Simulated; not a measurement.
# O6RhNa2H6, r2SCAN: a self-consistent calculation at fixed positions

Program: an electronic-structure code (development build), plane waves with its own PAW datasets. The cell is a known structure type with other elements put in, at an estimated volume. It was generated, and needn't be a real material.

## Input

Lengths are in Å, energies in eV and positions fractional. Keys for the starting density, mixing and convergence are left out.

```yaml
crystal:
  lattice:
    - [2.894225, 5.012941, 0.0]
    - [-2.894225, 5.012941, 0.0]
    - [0.0, 0.0, 4.720302]
  atoms:
    - { symbol: O, position: [0.296, 0.727, 0.256] }
    - { symbol: O, position: [0.977, 0.296, 0.256] }
    - { symbol: O, position: [0.727, 0.977, 0.256] }
    - { symbol: O, position: [0.704, 0.273, 0.744] }
    - { symbol: O, position: [0.023, 0.704, 0.744] }
    - { symbol: O, position: [0.273, 0.023, 0.744] }
    - { symbol: Rh, position: [0.0, 0.0, 0.0] }
    - { symbol: Na, position: [0.3333, 0.3334, 0.0] }
    - { symbol: Na, position: [0.6667, 0.6666, 0.0] }
    - { symbol: H, position: [0.346, 0.803, 0.404] }
    - { symbol: H, position: [0.851, 0.346, 0.404] }
    - { symbol: H, position: [0.803, 0.851, 0.404] }
    - { symbol: H, position: [0.654, 0.197, 0.596] }
    - { symbol: H, position: [0.149, 0.654, 0.596] }
    - { symbol: H, position: [0.197, 0.149, 0.596] }
kpoints:
  mp_grid: { grid: [4, 4, 4], shift: [0.0, 0.0, 0.0] }
magnetization:
  spin_polarized: false
scf:
  occupations: { method: fermi_dirac }
  lower_state_search: "off"
hamiltonian:
  pseudopotentials: { kind: paw }
  xc: r2scan
basis:
  ecutwfc: 500
```

## Result

- Free energy: -12901.4053 eV per cell, -860.0937 eV per atom (its zero depends on the PAW datasets)
- Energy extrapolated to zero smearing: -12901.3050 eV per cell
- Valence electrons: 77
- k-points at the start of the run: 36
- Spin: not polarised

Electrons near each atom are the smooth valence density's integral over a sphere (radii in Å: O 0.95, Rh 1.40, Na 1.40, H 0.66). The spheres may overlap, only waves up to 11 Å⁻¹ are summed, and the values aren't ionic charges.

| Atom | Electrons |
|---|---|
| O 1 | 5.86 |
| O 2 | 5.86 |
| O 3 | 5.86 |
| O 4 | 5.86 |
| O 5 | 5.86 |
| O 6 | 5.86 |
| Rh 7 | 16.43 |
| Na 8 | 8.40 |
| Na 9 | 8.40 |
| H 10 | 1.12 |
| H 11 | 1.12 |
| H 12 | 1.12 |
| H 13 | 1.12 |
| H 14 | 1.12 |
| H 15 | 1.12 |

Long-wave Fourier components of the smooth valence density, as its integral over the cell times exp(-iG·r), in electrons:

| h k l | d, Å | Re | Im |
|---|---|---|---|
| 0 1 0 | 5.013 | 12.8 | 0.00 |
| 1 0 0 | 5.013 | 12.8 | 0.00 |
| 1 1 0 | 5.013 | 12.8 | 0.00 |
| 0 0 1 | 4.720 | 24.3 | 0.00 |
| 0 1 1 | 3.437 | 6.24 | 0.00 |
| 0 1 -1 | 3.437 | 1.61 | 0.00 |
| 1 0 1 | 3.437 | 6.24 | 0.00 |
| 1 0 -1 | 3.437 | 1.61 | 0.00 |
| 1 1 1 | 3.437 | 1.61 | 0.00 |
| 1 1 -1 | 3.437 | 6.24 | 0.00 |
| 1 -1 0 | 2.894 | 10.5 | 0.00 |
| 1 2 0 | 2.894 | 10.5 | 0.00 |
| 2 1 0 | 2.894 | 10.5 | 0.00 |
| 0 2 0 | 2.506 | -5.02 | 0.00 |

This state isn't known to be the ground state.
